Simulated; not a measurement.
# Np2Se2O10, a composed functional: a self-consistent calculation at fixed positions

Program: an electronic-structure code (development build), plane waves with its own PAW datasets. The cell matches entry 4340085 of the Crystallography Open Database, at 1.046 times its volume per atom.

## Input

Lengths are in Å, energies in eV and positions fractional. Keys for the starting density, mixing and convergence are left out.

```yaml
crystal:
  lattice:
    - [4.31434454, 0.0, 0.0]
    - [0.0, 9.36170434, 0.0]
    - [-0.00410107, 0.0, 5.46538458]
  atoms:
    - { symbol: Np, position: [0.5, 0.5, 0.0] }
    - { symbol: Np, position: [0.5, 0.0, 0.0] }
    - { symbol: Se, position: [0.082, 0.75, 0.3124] }
    - { symbol: Se, position: [0.918, 0.25, 0.6876] }
    - { symbol: O, position: [0.466, 0.75, 0.221] }
    - { symbol: O, position: [0.534, 0.25, 0.779] }
    - { symbol: O, position: [0.989, 0.6032, 0.1383] }
    - { symbol: O, position: [0.011, 0.1032, 0.8617] }
    - { symbol: O, position: [0.011, 0.3968, 0.8617] }
    - { symbol: O, position: [0.989, 0.8968, 0.1383] }
    - { symbol: O, position: [0.503, 0.5941, 0.7204] }
    - { symbol: O, position: [0.497, 0.0941, 0.2796] }
    - { symbol: O, position: [0.497, 0.4059, 0.2796] }
    - { symbol: O, position: [0.503, 0.9059, 0.7204] }
kpoints:
  mp_grid: { grid: [4, 2, 4], shift: [0.0, 0.5, 0.5] }
magnetization:
  spin_polarized: false
scf:
  occupations: { method: fermi_dirac }
  lower_state_search: "off"
hamiltonian:
  pseudopotentials: { kind: paw }
  xc: { exchange: pbe, correlation: lda }
basis:
  ecutwfc: 420
```

## Result

- Free energy: -46118.4570 eV per cell, -3294.1755 eV per atom (its zero depends on the PAW datasets)
- Energy extrapolated to zero smearing: -46118.1944 eV per cell
- Valence electrons: 122
- k-points at the start of the run: 8
- Spin: not polarised

Electrons near each atom are the smooth valence density's integral over a sphere (radii in Å: Np 1.40, Se 1.40, O 0.95). The spheres may overlap, only waves up to 11 Å⁻¹ are summed, and the values aren't ionic charges.

| Atom | Electrons |
|---|---|
| Np 1 | 13.21 |
| Np 2 | 13.21 |
| Se 3 | 16.52 |
| Se 4 | 16.52 |
| O 5 | 5.76 |
| O 6 | 5.76 |
| O 7 | 5.79 |
| O 8 | 5.79 |
| O 9 | 5.79 |
| O 10 | 5.79 |
| O 11 | 5.83 |
| O 12 | 5.83 |
| O 13 | 5.83 |
| O 14 | 5.83 |

Long-wave Fourier components of the smooth valence density, as the integral over the cell of the density times exp(-iG·r), in electrons:

| h k l | d, Å | Re | Im |
|---|---|---|---|
| 0 0 1 | 5.465 | 23.9 | 0.00 |
| 0 1 1 | 4.720 | 32.8 | 0.00 |
| 0 1 -1 | 4.720 | -32.8 | 0.00 |
| 0 2 0 | 4.681 | -2.77 | 0.00 |
| 1 0 0 | 4.314 | -7.20 | 0.00 |
| 1 1 0 | 3.918 | 13.0 | 0.00 |
| 1 -1 0 | 3.918 | -13.0 | 0.00 |
| 0 2 1 | 3.555 | 25.1 | 0.00 |
| 0 2 -1 | 3.555 | 25.1 | 0.00 |
| 1 0 -1 | 3.388 | 3.09 | 0.00 |
| 1 0 1 | 3.385 | -20.1 | 0.00 |
| 1 1 -1 | 3.186 | -31.5 | 0.00 |
| 1 -1 -1 | 3.186 | 31.5 | 0.00 |
| 1 1 1 | 3.183 | 23.2 | 0.00 |

This state isn't known to be the ground state.
